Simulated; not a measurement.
# NaScO2, r2SCAN: a self-consistent calculation at fixed positions

Program: an electronic-structure code (development build), plane waves with its own PAW datasets. The cell is a slab in vacuum. It was generated, and needn't be a real material.

## Input

Lengths are in Å, energies in eV and positions fractional. Keys for the starting density, mixing and convergence are left out.

```yaml
crystal:
  lattice:
    - [3.243217, 0.0, 0.0]
    - [-1.770406, 7.118022, 0.0]
    - [0.0, 0.0, 18.55248474]
  atoms:
    - { symbol: Na, position: [0.469888, 0.521263, 0.45815966] }
    - { symbol: Sc, position: [0.781727, 0.121387, 0.52469719] }
    - { symbol: O, position: [0.973736, 0.474514, 0.54184035] }
    - { symbol: O, position: [0.606149, 0.864632, 0.48312503] }
kpoints:
  mp_grid: { grid: [6, 3, 1], shift: [0.5, 0.0, 0.0] }
magnetization:
  spin_polarized: false
scf:
  occupations: { method: fermi_dirac }
  lower_state_search: "off"
hamiltonian:
  pseudopotentials: { kind: paw }
  xc: r2scan
efield:
  axis: 3
  dipole_correction: true
basis:
  ecutwfc: 500
```

## Result

- Free energy: -4763.0047 eV per cell, -1190.7512 eV per atom (its zero depends on the PAW datasets)
- Energy extrapolated to zero smearing: -4762.9635 eV per cell
- Valence electrons: 32
- k-points at the start of the run: 9
- Spin: not polarised

Electrons near each atom are the smooth valence density's integral over a sphere (radii in Å: Na 1.40, Sc 1.40, O 0.95). The spheres may overlap, only waves up to 11 Å⁻¹ are summed, and the values aren't ionic charges.

| Atom | Electrons |
|---|---|
| Na 1 | 8.35 |
| Sc 2 | 9.46 |
| O 3 | 5.37 |
| O 4 | 5.47 |

Long-wave Fourier components of the smooth valence density, as its integral over the cell times exp(-iG·r), in electrons:

| h k l | d, Å | Re | Im |
|---|---|---|---|
| 0 0 1 | 18.552 | -31.0 | 0.33 |
| 0 0 2 | 9.276 | 28.1 | -0.57 |
| 0 1 0 | 7.118 | -3.34 | -1.72 |
| 0 1 1 | 6.646 | 4.95 | 2.60 |
| 0 1 -1 | 6.646 | 1.00 | 0.68 |
| 0 0 3 | 6.184 | -23.7 | 0.68 |
| 0 1 2 | 5.647 | -5.69 | -3.30 |
| 0 1 -2 | 5.647 | 1.83 | 0.49 |
| 0 1 3 | 4.668 | 5.58 | 3.82 |
| 0 1 -3 | 4.668 | -4.83 | -1.68 |
| 0 0 4 | 4.638 | 18.5 | -0.65 |
| 0 1 4 | 3.886 | -4.75 | -4.18 |
| 0 1 -4 | 3.886 | 7.70 | 2.79 |
| 0 0 5 | 3.711 | -13.0 | 0.52 |

This state isn't known to be the ground state.
